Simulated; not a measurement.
# Tb2P2, PBE +U: a self-consistent calculation at fixed positions

Program: an electronic-structure code (development build), plane waves with its own PAW datasets. The cell is a known structure type with other elements put in, at an estimated volume. It was generated, and needn't be a real material.

## Input

Lengths are in Å, energies in eV and positions fractional. Keys for the starting density, mixing and convergence are left out.

```yaml
crystal:
  lattice:
    - [5.64498986, 2.82249493, 2.82249493]
    - [2.82249493, 5.64498986, 2.82249493]
    - [2.82249493, 2.82249493, 5.64498986]
  atoms:
    - { symbol: Tb, position: [0.0, 0.0, 0.0], spin: 6.0 }
    - { symbol: Tb, position: [0.5, 0.5, 0.5], spin: -6.0 }
    - { symbol: P, position: [0.25, 0.25, 0.25] }
    - { symbol: P, position: [0.75, 0.75, 0.75] }
kpoints:
  mp_grid: { grid: [5, 5, 5], shift: [0.0, 0.0, 0.0] }
magnetization:
  spin_polarized: true
scf:
  occupations: { method: fermi_dirac, width: 0.0116 }
hamiltonian:
  pseudopotentials: { kind: paw }
  xc: pbe
  hubbard:
    projectors: all-electron-ortho-atomic
    sites: [{ species: Tb, l: f, u_eff: 6.26 }]
basis:
  ecutwfc: 420
```

## Result

- Free energy: -21404.5066 eV per cell, -5351.1267 eV per atom (its zero depends on the PAW datasets)
- Energy extrapolated to zero smearing: -21404.5064 eV per cell
- Valence electrons: 48
- k-points at the start of the run: 19
- Spin: collinear
- Total spin moment of the cell: about 0.0 μB

Electrons near each atom are the smooth valence density's integral over a sphere (radii in Å: Tb 1.40, P 1.39). The spheres may overlap, only waves up to 11 Å⁻¹ are summed, and the values aren't ionic charges. The spin moments are the program's own, from other spheres that don't overlap.

| Atom | Electrons | Spin moment, μB |
|---|---|---|
| Tb 1 | 16.72 | 6.02 |
| Tb 2 | 16.72 | -6.02 |
| P 3 | 4.67 | 0.00 |
| P 4 | 4.67 | 0.00 |

Long-wave Fourier components of the smooth valence density, as its integral over the cell times exp(-iG·r), in electrons:

| h k l | d, Å | Re | Im |
|---|---|---|---|
| 1 0 1 | 3.259 | 20.0 | 0.00 |
| 0 1 1 | 3.259 | 20.0 | 0.00 |
| 1 1 0 | 3.259 | 20.0 | 0.00 |
| 2 2 2 | 3.259 | 20.0 | 0.00 |
| 1 1 2 | 2.822 | 25.0 | 0.00 |
| 1 2 1 | 2.822 | 25.0 | 0.00 |
| 2 1 1 | 2.822 | 25.0 | 0.00 |
| 0 1 -1 | 1.996 | 15.7 | 0.00 |
| 1 -1 0 | 1.996 | 15.7 | 0.00 |
| 1 0 -1 | 1.996 | 15.7 | 0.00 |
| 2 3 3 | 1.996 | 15.7 | 0.00 |
| 3 2 3 | 1.996 | 15.7 | 0.00 |
| 3 3 2 | 1.996 | 15.7 | 0.00 |
| 3 1 2 | 1.702 | 12.0 | 0.00 |

This state isn't known to be the ground state. An open f shell has many self-consistent states, and a run often ends in a higher one.
